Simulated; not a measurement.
# O4Cl2Cd2Bi2, PBE: a self-consistent calculation at fixed positions

Program: an electronic-structure code (development build), plane waves with its own PAW datasets. The cell is strained, with displaced atoms. It was generated, and needn't be a real material.

## Input

Lengths are in Å, energies in eV and positions fractional. Keys for the starting density, mixing and convergence are left out.

```yaml
crystal:
  lattice:
    - [7.466234, 0.019025, -0.132606]
    - [0.010379, 4.254725, 0.009608]
    - [-1.295416, 0.010744, 6.055835]
  atoms:
    - { symbol: O, position: [0.861619, 0.274343, 0.572317] }
    - { symbol: O, position: [0.134789, 0.698187, 0.494721] }
    - { symbol: O, position: [0.410009, 0.218899, 0.561159] }
    - { symbol: O, position: [0.584316, 0.739546, 0.428065] }
    - { symbol: Cl, position: [0.815065, 0.761054, 0.035759] }
    - { symbol: Cl, position: [0.184795, 0.245638, 0.957304] }
    - { symbol: Cd, position: [0.891889, 0.792146, 0.641567] }
    - { symbol: Cd, position: [0.117907, 0.227998, 0.317011] }
    - { symbol: Bi, position: [0.60375, 0.215874, 0.311672] }
    - { symbol: Bi, position: [0.407587, 0.753097, 0.705354] }
kpoints:
  mp_grid: { grid: [3, 4, 3], shift: [0.0, 0.5, 0.0] }
magnetization:
  spin_polarized: false
scf:
  occupations: { method: gaussian, width: 0.0146 }
  lower_state_search: "off"
hamiltonian:
  pseudopotentials: { kind: paw }
  xc: pbe
basis:
  ecutwfc: 420
```

## Result

- Free energy: -45731.6040 eV per cell, -4573.1604 eV per atom (its zero depends on the PAW datasets)
- Energy extrapolated to zero smearing: -45731.6040 eV per cell
- Valence electrons: 108
- k-points at the start of the run: 18
- Spin: not polarised

Electrons near each atom are the smooth valence density's integral over a sphere (radii in Å: O 0.95, Cl 1.28, Cd 1.40, Bi 1.40). The spheres may overlap, only waves up to 11 Å⁻¹ are summed, and the values aren't ionic charges.

| Atom | Electrons |
|---|---|
| O 1 | 5.59 |
| O 2 | 5.60 |
| O 3 | 5.63 |
| O 4 | 5.64 |
| Cl 5 | 6.19 |
| Cl 6 | 6.23 |
| Cd 7 | 18.78 |
| Cd 8 | 18.61 |
| Bi 9 | 12.71 |
| Bi 10 | 12.69 |

Long-wave Fourier components of the smooth valence density, as its integral over the cell times exp(-iG·r), in electrons:

| h k l | d, Å | Re | Im |
|---|---|---|---|
| 1 0 0 | 7.273 | 9.39 | -0.14 |
| 0 0 1 | 6.032 | -36.1 | 0.24 |
| 1 0 -1 | 5.266 | 2.15 | -2.25 |
| 0 1 0 | 4.255 | 7.44 | -0.29 |
| 1 0 1 | 4.199 | -5.63 | -2.08 |
| 1 1 0 | 3.682 | -13.5 | 1.83 |
| 1 -1 0 | 3.663 | 15.4 | 2.75 |
| 2 0 0 | 3.637 | 7.70 | -0.60 |
| 0 1 1 | 3.484 | -34.7 | -2.64 |
| 2 0 -1 | 3.483 | 32.0 | -3.49 |
| 0 1 -1 | 3.469 | 30.7 | -2.05 |
| 1 1 -1 | 3.310 | 4.36 | -9.23 |
| 1 -1 -1 | 3.309 | -0.93 | 3.70 |
| 1 0 -2 | 3.040 | -8.55 | 9.27 |

This state isn't known to be the ground state.
